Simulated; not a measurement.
# LuO6RuBa2, PBE: a self-consistent calculation at fixed positions

Program: an electronic-structure code (development build), plane waves with its own PAW datasets. The cell is disordered. It was generated, and needn't be a real material.

## Input

Lengths are in Å, energies in eV and positions fractional. Keys for the starting density, mixing and convergence are left out.

```yaml
crystal:
  lattice:
    - [5.464207, -1.0595, 0.153344]
    - [-0.149809, 6.370817, -0.081454]
    - [0.250752, -0.519105, 4.655163]
  atoms:
    - { symbol: Lu, position: [0.297468, 0.058558, 0.788231] }
    - { symbol: O, position: [0.935777, 0.956327, 0.50673] }
    - { symbol: O, position: [0.782037, 0.254209, 0.791481] }
    - { symbol: O, position: [0.10543, 0.680717, 0.662492] }
    - { symbol: O, position: [0.994756, 0.888733, 0.14817] }
    - { symbol: O, position: [0.523573, 0.386428, 0.120496] }
    - { symbol: O, position: [0.710168, 0.98337, 0.784664] }
    - { symbol: Ru, position: [0.685309, 0.112314, 0.315888] }
    - { symbol: Ba, position: [0.095603, 0.494395, 0.134127] }
    - { symbol: Ba, position: [0.609441, 0.569387, 0.639824] }
kpoints:
  mp_grid: { grid: [4, 3, 4], shift: [0.5, 0.5, 0.5] }
magnetization:
  spin_polarized: false
scf:
  occupations: { method: fermi_dirac }
  lower_state_search: "off"
hamiltonian:
  pseudopotentials: { kind: paw }
  xc: pbe
basis:
  ecutwfc: 420
```

## Result

- Free energy: -35907.9471 eV per cell, -3590.7947 eV per atom (its zero depends on the PAW datasets)
- Energy extrapolated to zero smearing: -35907.8389 eV per cell
- Valence electrons: 97
- k-points at the start of the run: 24
- Spin: not polarised

Electrons near each atom are the smooth valence density's integral over a sphere (radii in Å: Lu 1.40, O 0.95, Ru 1.40, Ba 1.40). The spheres may overlap, only waves up to 11 Å⁻¹ are summed, and the values aren't ionic charges.

| Atom | Electrons |
|---|---|
| Lu 1 | 22.73 |
| O 2 | 5.50 |
| O 3 | 5.49 |
| O 4 | 5.56 |
| O 5 | 5.47 |
| O 6 | 5.56 |
| O 7 | 5.50 |
| Ru 8 | 14.80 |
| Ba 9 | 7.48 |
| Ba 10 | 7.47 |

Long-wave Fourier components of the smooth valence density, as its integral over the cell times exp(-iG·r), in electrons:

| h k l | d, Å | Re | Im |
|---|---|---|---|
| 0 1 0 | 6.191 | 25.6 | -12.6 |
| 1 0 0 | 5.424 | -2.13 | 2.50 |
| 0 0 1 | 4.641 | 1.42 | 15.6 |
| 1 -1 0 | 4.566 | -6.98 | -16.2 |
| 0 1 -1 | 3.918 | -1.35 | -17.9 |
| 1 1 0 | 3.721 | 5.53 | 11.6 |
| 1 0 1 | 3.667 | 15.0 | -13.7 |
| 0 1 1 | 3.538 | -3.82 | 6.66 |
| 1 -1 1 | 3.515 | 17.0 | -4.42 |
| 1 0 -1 | 3.400 | -18.3 | -5.14 |
| 0 2 0 | 3.095 | 22.6 | -14.9 |
| 1 -1 -1 | 3.045 | -14.5 | -7.33 |
| 1 -2 0 | 2.961 | 1.48 | -16.6 |
| 1 1 -1 | 2.919 | -26.6 | 6.52 |

This state isn't known to be the ground state.
